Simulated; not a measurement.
# Cd3Nb, r2SCAN: a self-consistent calculation at fixed positions

Program: an electronic-structure code (development build), plane waves with its own PAW datasets. The cell is strained, with displaced atoms. It was generated, and needn't be a real material.

## Input

Lengths are in Å, energies in eV and positions fractional. Keys for the starting density, mixing and convergence are left out.

```yaml
crystal:
  lattice:
    - [4.289604, 0.014449, 0.020422]
    - [0.014449, 4.274867, -0.020278]
    - [0.020422, -0.020278, 4.267287]
  atoms:
    - { symbol: Cd, position: [0.991076, 0.495792, 0.497868] }
    - { symbol: Cd, position: [0.501066, 0.013871, 0.485736] }
    - { symbol: Cd, position: [0.486563, 0.498021, 0.99252] }
    - { symbol: Nb, position: [0.016272, 0.972241, 0.050399] }
kpoints:
  mp_grid: { grid: [4, 4, 4], shift: [0.5, 0.0, 0.0] }
magnetization:
  spin_polarized: false
scf:
  occupations: { method: methfessel_paxton, width: 0.2659 }
  lower_state_search: "off"
hamiltonian:
  pseudopotentials: { kind: paw }
  xc: r2scan
basis:
  ecutwfc: 500
```

## Result

- Free energy: -29367.3863 eV per cell, -7341.8466 eV per atom (its zero depends on the PAW datasets)
- Energy extrapolated to zero smearing: -29367.3856 eV per cell
- Valence electrons: 73
- k-points at the start of the run: 32
- Spin: not polarised

Electrons near each atom are the smooth valence density's integral over a sphere (radii in Å: Cd 1.40, Nb 1.40). The spheres may overlap, only waves up to 11 Å⁻¹ are summed, and the values aren't ionic charges.

| Atom | Electrons |
|---|---|
| Cd 1 | 18.93 |
| Cd 2 | 18.93 |
| Cd 3 | 18.90 |
| Nb 4 | 11.15 |

Long-wave Fourier components of the smooth valence density, as its integral over the cell times exp(-iG·r), in electrons:

| h k l | d, Å | Re | Im |
|---|---|---|---|
| 1 0 0 | 4.289 | -6.99 | -1.30 |
| 0 1 0 | 4.275 | -7.16 | -0.43 |
| 0 0 1 | 4.267 | -7.38 | -3.79 |
| 1 0 1 | 3.040 | -7.34 | -4.39 |
| 1 1 0 | 3.038 | -6.81 | 1.96 |
| 0 1 -1 | 3.034 | -7.43 | 6.26 |
| 1 -1 0 | 3.018 | -7.09 | -2.37 |
| 1 0 -1 | 3.011 | -7.04 | -0.94 |
| 0 1 1 | 3.006 | -6.88 | -1.26 |
| 1 -1 1 | 2.480 | 38.8 | 0.91 |
| 1 1 1 | 2.475 | 39.6 | 1.45 |
| 1 1 -1 | 2.475 | 39.3 | 1.24 |
| 1 -1 -1 | 2.448 | 39.4 | 0.57 |
| 2 0 0 | 2.145 | 33.9 | 1.83 |

This state isn't known to be the ground state.
